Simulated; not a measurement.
# Se4Al2Te, PBEsol: a self-consistent calculation at fixed positions

Program: an electronic-structure code (development build), plane waves with its own PAW datasets. The cell is a known structure type with other elements put in, at an estimated volume. It was generated, and needn't be a real material.

## Input

Lengths are in Å, energies in eV and positions fractional. Keys for the starting density, mixing and convergence are left out.

```yaml
crystal:
  lattice:
    - [0.0, 5.82016, 0.0]
    - [5.82016, 0.0, 0.0]
    - [2.91008, 2.91008, -5.407979]
  atoms:
    - { symbol: Se, position: [0.405, 0.405, 0.73] }
    - { symbol: Se, position: [0.595, 0.135, 0.27] }
    - { symbol: Se, position: [0.865, 0.865, 0.73] }
    - { symbol: Se, position: [0.135, 0.595, 0.27] }
    - { symbol: Al, position: [0.75, 0.25, 0.5] }
    - { symbol: Al, position: [0.5, 0.5, 0.0] }
    - { symbol: Te, position: [0.0, 0.0, 0.0] }
kpoints:
  mp_grid: { grid: [4, 4, 4], shift: [0.0, 0.0, 0.0] }
magnetization:
  spin_polarized: false
scf:
  occupations: { method: tetrahedron }
  lower_state_search: "off"
hamiltonian:
  pseudopotentials: { kind: paw }
  xc: pbesol
basis:
  ecutwfc: 420
```

## Result

- Free energy: -29649.0882 eV per cell, -4235.5840 eV per atom (its zero depends on the PAW datasets)
- Valence electrons: 86
- k-points at the start of the run: 14
- Spin: not polarised

Electrons near each atom are the smooth valence density's integral over a sphere (radii in Å: Se 1.40, Al 1.40, Te 1.40). The spheres may overlap, only waves up to 11 Å⁻¹ are summed, and the values aren't ionic charges.

| Atom | Electrons |
|---|---|
| Se 1 | 15.12 |
| Se 2 | 15.12 |
| Se 3 | 15.12 |
| Se 4 | 15.12 |
| Al 5 | 2.22 |
| Al 6 | 2.32 |
| Te 7 | 14.10 |

Long-wave Fourier components of the smooth valence density, as its integral over the cell times exp(-iG·r), in electrons:

| h k l | d, Å | Re | Im |
|---|---|---|---|
| 0 0 1 | 5.408 | 6.08 | 0.00 |
| 0 1 0 | 5.125 | 6.66 | -1.56 |
| 0 1 1 | 5.125 | 6.66 | 1.56 |
| 1 0 0 | 5.125 | 6.66 | 1.56 |
| 1 0 1 | 5.125 | 6.66 | -1.56 |
| 1 1 1 | 4.115 | 12.5 | 0.00 |
| 1 -1 0 | 4.115 | 12.5 | 0.00 |
| 1 1 0 | 3.275 | 11.2 | 44.9 |
| 1 1 2 | 3.275 | 11.2 | -44.9 |
| 1 -1 1 | 3.275 | 11.2 | 44.9 |
| 1 -1 -1 | 3.275 | 11.2 | -44.9 |
| 0 1 2 | 3.065 | 13.6 | -0.36 |
| 0 1 -1 | 3.065 | 13.6 | 0.36 |
| 1 0 2 | 3.065 | 13.6 | 0.36 |

This state isn't known to be the ground state.
